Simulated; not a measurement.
# K2Al2Si2O8, PBE: a self-consistent calculation at fixed positions

Program: an electronic-structure code (development build), plane waves with its own PAW datasets. The cell is strained, with displaced atoms. It was generated, and needn't be a real material.

## Input

Lengths are in Å, energies in eV and positions fractional. Keys for the starting density, mixing and convergence are left out.

```yaml
crystal:
  lattice:
    - [5.100267, 0.047904, 0.072876]
    - [-2.508647, 4.451946, 0.009737]
    - [0.122892, 0.089911, 8.617976]
  atoms:
    - { symbol: K, position: [0.97066, 0.98279, 0.24469] }
    - { symbol: K, position: [0.005829, 0.014124, 0.754381] }
    - { symbol: Al, position: [0.326209, 0.666003, 0.066191] }
    - { symbol: Al, position: [0.663481, 0.331715, 0.567832] }
    - { symbol: Si, position: [0.344855, 0.683611, 0.444458] }
    - { symbol: Si, position: [0.671175, 0.345117, 0.9384] }
    - { symbol: O, position: [0.339571, 0.678143, 0.238924] }
    - { symbol: O, position: [0.659621, 0.327273, 0.742866] }
    - { symbol: O, position: [0.601063, 0.005574, 0.996303] }
    - { symbol: O, position: [0.593251, 0.607429, 0.48824] }
    - { symbol: O, position: [0.007036, 0.591985, 0.996379] }
    - { symbol: O, position: [0.396483, 0.983104, 0.492308] }
    - { symbol: O, position: [0.410706, 0.390599, 0.992943] }
    - { symbol: O, position: [0.013512, 0.413388, 0.493261] }
kpoints:
  mp_grid: { grid: [4, 4, 2], shift: [0.5, 0.5, 0.0] }
magnetization:
  spin_polarized: false
scf:
  occupations: { method: fermi_dirac }
  lower_state_search: "off"
hamiltonian:
  pseudopotentials: { kind: paw }
  xc: pbe
basis:
  ecutwfc: 420
```

## Result

- Free energy: -9977.2800 eV per cell, -712.6629 eV per atom (its zero depends on the PAW datasets)
- Energy extrapolated to zero smearing: -9977.2800 eV per cell
- Valence electrons: 80
- k-points at the start of the run: 16
- Spin: not polarised

Electrons near each atom are the smooth valence density's integral over a sphere (radii in Å: K 1.40, Al 1.40, Si 1.40, O 0.95). The spheres may overlap, only waves up to 11 Å⁻¹ are summed, and the values aren't ionic charges.

| Atom | Electrons |
|---|---|
| K 1 | 7.84 |
| K 2 | 7.83 |
| Al 3 | 6.30 |
| Al 4 | 5.57 |
| Si 5 | 7.89 |
| Si 6 | 7.29 |
| O 7 | 5.98 |
| O 8 | 6.00 |
| O 9 | 5.91 |
| O 10 | 5.97 |
| O 11 | 5.95 |
| O 12 | 6.01 |
| O 13 | 5.99 |
| O 14 | 5.92 |

Long-wave Fourier components of the smooth valence density, as the integral over the cell of the density times exp(-iG·r), in electrons:

| h k l | d, Å | Re | Im |
|---|---|---|---|
| 0 0 1 | 8.614 | 0.65 | -0.35 |
| 0 1 0 | 4.475 | -1.69 | 0.90 |
| 1 0 0 | 4.465 | -2.98 | 0.33 |
| 1 -1 0 | 4.395 | -3.00 | 1.18 |
| 0 0 2 | 4.307 | 12.9 | 2.16 |
| 1 0 1 | 4.022 | -8.91 | 1.57 |
| 0 1 1 | 4.004 | 13.0 | -2.49 |
| 0 1 -1 | 3.938 | -12.3 | -2.11 |
| 1 -1 1 | 3.938 | 11.2 | -1.50 |
| 1 0 -1 | 3.909 | 9.39 | 1.13 |
| 1 -1 -1 | 3.893 | -10.6 | -1.98 |
| 1 0 2 | 3.155 | -12.7 | -2.04 |
| 0 1 2 | 3.135 | -12.9 | -0.12 |
| 1 -1 2 | 3.099 | -12.8 | 0.21 |

This state isn't known to be the ground state.
